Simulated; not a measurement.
# Cl4Be2, PBE: a self-consistent calculation at fixed positions

Program: an electronic-structure code (development build), plane waves with its own PAW datasets. The cell is a known structure type with other elements put in, at an estimated volume. It was generated, and needn't be a real material.

## Input

Lengths are in Å, energies in eV and positions fractional. Keys for the starting density, mixing and convergence are left out.

```yaml
crystal:
  lattice:
    - [0.0, 0.0, 5.22753]
    - [5.252051, 0.0, 0.0]
    - [2.626025, 4.906409, -2.613765]
  atoms:
    - { symbol: Cl, position: [0.11501, 0.09919, 0.23002] }
    - { symbol: Cl, position: [0.88499, 0.90081, 0.76998] }
    - { symbol: Cl, position: [0.38499, 0.32921, 0.76998] }
    - { symbol: Cl, position: [0.61501, 0.67079, 0.23002] }
    - { symbol: Be, position: [0.25, 0.0, 0.0] }
    - { symbol: Be, position: [0.75, 0.0, 0.0] }
kpoints:
  mp_grid: { grid: [4, 4, 4], shift: [0.0, 0.0, 0.5] }
magnetization:
  spin_polarized: false
scf:
  occupations: { method: fermi_dirac }
  lower_state_search: "off"
hamiltonian:
  pseudopotentials: { kind: paw }
  xc: pbe
total_charge: -2
basis:
  ecutwfc: 420
```

## Result

- Free energy: -4497.5079 eV per cell, -749.5847 eV per atom (its zero depends on the PAW datasets)
- Energy extrapolated to zero smearing: -4497.4328 eV per cell
- Valence electrons: 34
- k-points at the start of the run: 17
- Spin: not polarised

Electrons near each atom are the smooth valence density's integral over a sphere (radii in Å: Cl 1.28, Be 1.31). The spheres may overlap, only waves up to 11 Å⁻¹ are summed, and the values aren't ionic charges.

| Atom | Electrons |
|---|---|
| Cl 1 | 6.39 |
| Cl 2 | 6.39 |
| Cl 3 | 6.39 |
| Cl 4 | 6.39 |
| Be 5 | 2.62 |
| Be 6 | 2.62 |

Long-wave Fourier components of the smooth valence density, as its integral over the cell times exp(-iG·r), in electrons:

| h k l | d, Å | Re | Im |
|---|---|---|---|
| 0 0 1 | 4.906 | 5.11 | 0.00 |
| 0 1 1 | 4.630 | 5.74 | 0.00 |
| 0 1 0 | 4.630 | 5.74 | 0.00 |
| 1 1 1 | 2.957 | -13.1 | 0.00 |
| 1 1 -1 | 2.957 | 13.1 | 0.00 |
| 1 -1 0 | 2.957 | 13.1 | 0.00 |
| 1 -1 -2 | 2.957 | -13.1 | 0.00 |
| 0 1 2 | 2.776 | -0.78 | 0.00 |
| 0 1 -1 | 2.776 | -0.78 | 0.00 |
| 0 2 1 | 2.626 | -9.46 | 0.00 |
| 2 0 -1 | 2.614 | 10.8 | 0.00 |
| 0 0 2 | 2.453 | -9.06 | 0.00 |
| 0 2 2 | 2.315 | -0.66 | 0.00 |
| 0 2 0 | 2.315 | -0.66 | 0.00 |

This state isn't known to be the ground state.
